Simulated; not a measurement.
# Cd4Ir4Li3BrO, PBE: a self-consistent calculation at fixed positions

Program: an electronic-structure code (development build), plane waves with its own PAW datasets. The cell is a stack of two films. It was generated, and needn't be a real material.

## Input

Lengths are in Å, energies in eV and positions fractional. Keys for the starting density, mixing and convergence are left out.

```yaml
crystal:
  lattice:
    - [4.016587, -0.087987, 0.040821]
    - [0.090556, -4.132097, 0.018232]
    - [0.136335, -0.059167, 14.287722]
  atoms:
    - { symbol: Cd, position: [0.527698, 0.756099, 0.237551] }
    - { symbol: Cd, position: [0.444446, 0.737989, 0.569576] }
    - { symbol: Cd, position: [0.447829, 0.322459, 0.069248] }
    - { symbol: Cd, position: [0.453478, 0.285934, 0.399869] }
    - { symbol: Ir, position: [0.87381, 0.239878, 0.228294] }
    - { symbol: Ir, position: [0.882014, 0.231877, 0.568372] }
    - { symbol: Ir, position: [0.945204, 0.733639, 0.080504] }
    - { symbol: Ir, position: [0.941223, 0.766453, 0.410607] }
    - { symbol: Li, position: [0.37737, 0.061559, 0.760049] }
    - { symbol: Li, position: [0.840896, 0.543017, 0.758273] }
    - { symbol: Li, position: [0.355426, 0.559422, 0.924915] }
    - { symbol: Br, position: [0.861238, 0.078956, 0.895018] }
    - { symbol: O, position: [0.418792, 0.557011, 0.750136] }
kpoints:
  mp_grid: { grid: [5, 4, 2], shift: [0.0, 0.0, 0.5] }
magnetization:
  spin_polarized: false
scf:
  occupations: { method: fermi_dirac }
  lower_state_search: "off"
hamiltonian:
  pseudopotentials: { kind: paw }
  xc: pbe
total_charge: -1
basis:
  ecutwfc: 420
```

## Result

- Free energy: -84708.9109 eV per cell, -6516.0701 eV per atom (its zero depends on the PAW datasets)
- Energy extrapolated to zero smearing: -84708.7604 eV per cell
- Valence electrons: 171
- k-points at the start of the run: 20
- Spin: not polarised

Electrons near each atom are the smooth valence density's integral over a sphere (radii in Å: Cd 1.40, Ir 1.40, Li 1.40, Br 1.40, O 0.95). The spheres may overlap, only waves up to 11 Å⁻¹ are summed, and the values aren't ionic charges.

| Atom | Electrons |
|---|---|
| Cd 1 | 19.03 |
| Cd 2 | 18.79 |
| Cd 3 | 18.94 |
| Cd 4 | 18.79 |
| Ir 5 | 15.86 |
| Ir 6 | 15.72 |
| Ir 7 | 15.83 |
| Ir 8 | 15.68 |
| Li 9 | 2.88 |
| Li 10 | 3.56 |
| Li 11 | 2.77 |
| Br 12 | 6.13 |
| O 13 | 5.58 |

Long-wave Fourier components of the smooth valence density, as its integral over the cell times exp(-iG·r), in electrons:

| h k l | d, Å | Re | Im |
|---|---|---|---|
| 0 0 1 | 14.285 | -18.4 | -40.3 |
| 0 0 2 | 7.143 | 13.2 | -20.1 |
| 0 0 3 | 4.762 | -7.87 | -4.53 |
| 0 1 0 | 4.129 | -12.3 | 2.26 |
| 1 0 0 | 4.013 | -22.5 | 13.2 |
| 0 1 1 | 3.975 | -5.83 | -4.36 |
| 0 1 -1 | 3.958 | -3.37 | -4.31 |
| 1 0 1 | 3.883 | 15.9 | 2.31 |
| 1 0 -1 | 3.844 | -5.78 | -5.04 |
| 0 1 2 | 3.587 | 4.04 | 0.09 |
| 0 0 4 | 3.571 | -1.97 | -20.3 |
| 0 1 -2 | 3.562 | -8.10 | -10.3 |
| 1 0 2 | 3.528 | 7.94 | -3.94 |
| 1 0 -2 | 3.470 | 1.73 | -10.5 |

This state isn't known to be the ground state.
